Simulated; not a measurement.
# CrCe2S4O2, PBE: a self-consistent calculation at fixed positions

Program: an electronic-structure code (development build), plane waves with its own PAW datasets. The cell is a crystal's, with a point defect. It was generated, and needn't be a real material.

## Input

Lengths are in Å, energies in eV and positions fractional. Keys for the starting density, mixing and convergence are left out.

```yaml
crystal:
  lattice:
    - [0.010682, -0.018663, 3.708028]
    - [0.060383, -7.909463, 0.040101]
    - [5.770065, -0.046028, 1.870627]
  atoms:
    - { symbol: Cr, position: [0.540388, 0.495773, 0.977714], spin: -3.0 }
    - { symbol: Ce, position: [0.250734, 0.768272, 0.470818], spin: 1.0 }
    - { symbol: Ce, position: [0.743828, 0.179243, 0.515036], spin: 1.0 }
    - { symbol: S, position: [0.583726, 0.788025, 0.899791] }
    - { symbol: S, position: [0.562212, 0.223891, 0.070246] }
    - { symbol: O, position: [0.848693, 0.947779, 0.347809] }
    - { symbol: O, position: [0.170912, 0.090833, 0.649848] }
    - { symbol: S, position: [0.900058, 0.549291, 0.259136] }
    - { symbol: S, position: [0.084098, 0.491772, 0.77033] }
kpoints:
  mp_grid: { grid: [5, 3, 3], shift: [0.0, 0.0, 0.5] }
magnetization:
  spin_polarized: true
scf:
  occupations: { method: fermi_dirac }
  lower_state_search: "off"
hamiltonian:
  pseudopotentials: { kind: paw }
  xc: pbe
basis:
  ecutwfc: 420
```

## Result

- Free energy: -21281.6921 eV per cell, -2364.6325 eV per atom (its zero depends on the PAW datasets)
- Energy extrapolated to zero smearing: -21281.6022 eV per cell
- Valence electrons: 74
- k-points at the start of the run: 23
- Spin: collinear
- Total spin moment of the cell: about -2.0 μB

Electrons near each atom are the smooth valence density's integral over a sphere (radii in Å: Cr 1.40, Ce 1.40, S 1.32, O 0.95). The spheres may overlap, only waves up to 11 Å⁻¹ are summed, and the values aren't ionic charges. The spin moments are the program's own, from other spheres that don't overlap.

| Atom | Electrons | Spin moment, μB |
|---|---|---|
| Cr 1 | 13.95 | -1.69 |
| Ce 2 | 9.28 | -0.19 |
| Ce 3 | 9.61 | -0.08 |
| S 4 | 5.22 | 0.08 |
| S 5 | 5.25 | 0.10 |
| O 6 | 5.65 | 0.01 |
| O 7 | 5.67 | 0.02 |
| S 8 | 5.38 | 0.04 |
| S 9 | 5.61 | 0.06 |

Long-wave Fourier components of the smooth valence density, as its integral over the cell times exp(-iG·r), in electrons:

| h k l | d, Å | Re | Im |
|---|---|---|---|
| 0 1 0 | 7.909 | -5.29 | 0.59 |
| 0 0 1 | 5.764 | -3.20 | 1.62 |
| 0 1 1 | 4.689 | -17.0 | -2.56 |
| 0 1 -1 | 4.628 | -23.0 | 1.05 |
| 0 2 0 | 3.954 | 6.30 | -5.92 |
| 1 0 1 | 3.536 | -9.50 | 2.79 |
| 1 0 0 | 3.524 | -5.23 | 5.52 |
| 0 2 1 | 3.282 | 13.2 | 5.43 |
| 1 1 1 | 3.244 | 5.92 | -4.60 |
| 0 2 -1 | 3.240 | 6.88 | 4.06 |
| 1 1 0 | 3.225 | 13.3 | 0.57 |
| 1 -1 0 | 3.213 | 2.79 | -1.34 |
| 1 -1 1 | 3.211 | 10.8 | -1.61 |
| 0 0 2 | 2.882 | 11.6 | 4.59 |

This state isn't known to be the ground state. An open f shell has many self-consistent states, and a run often ends in a higher one.
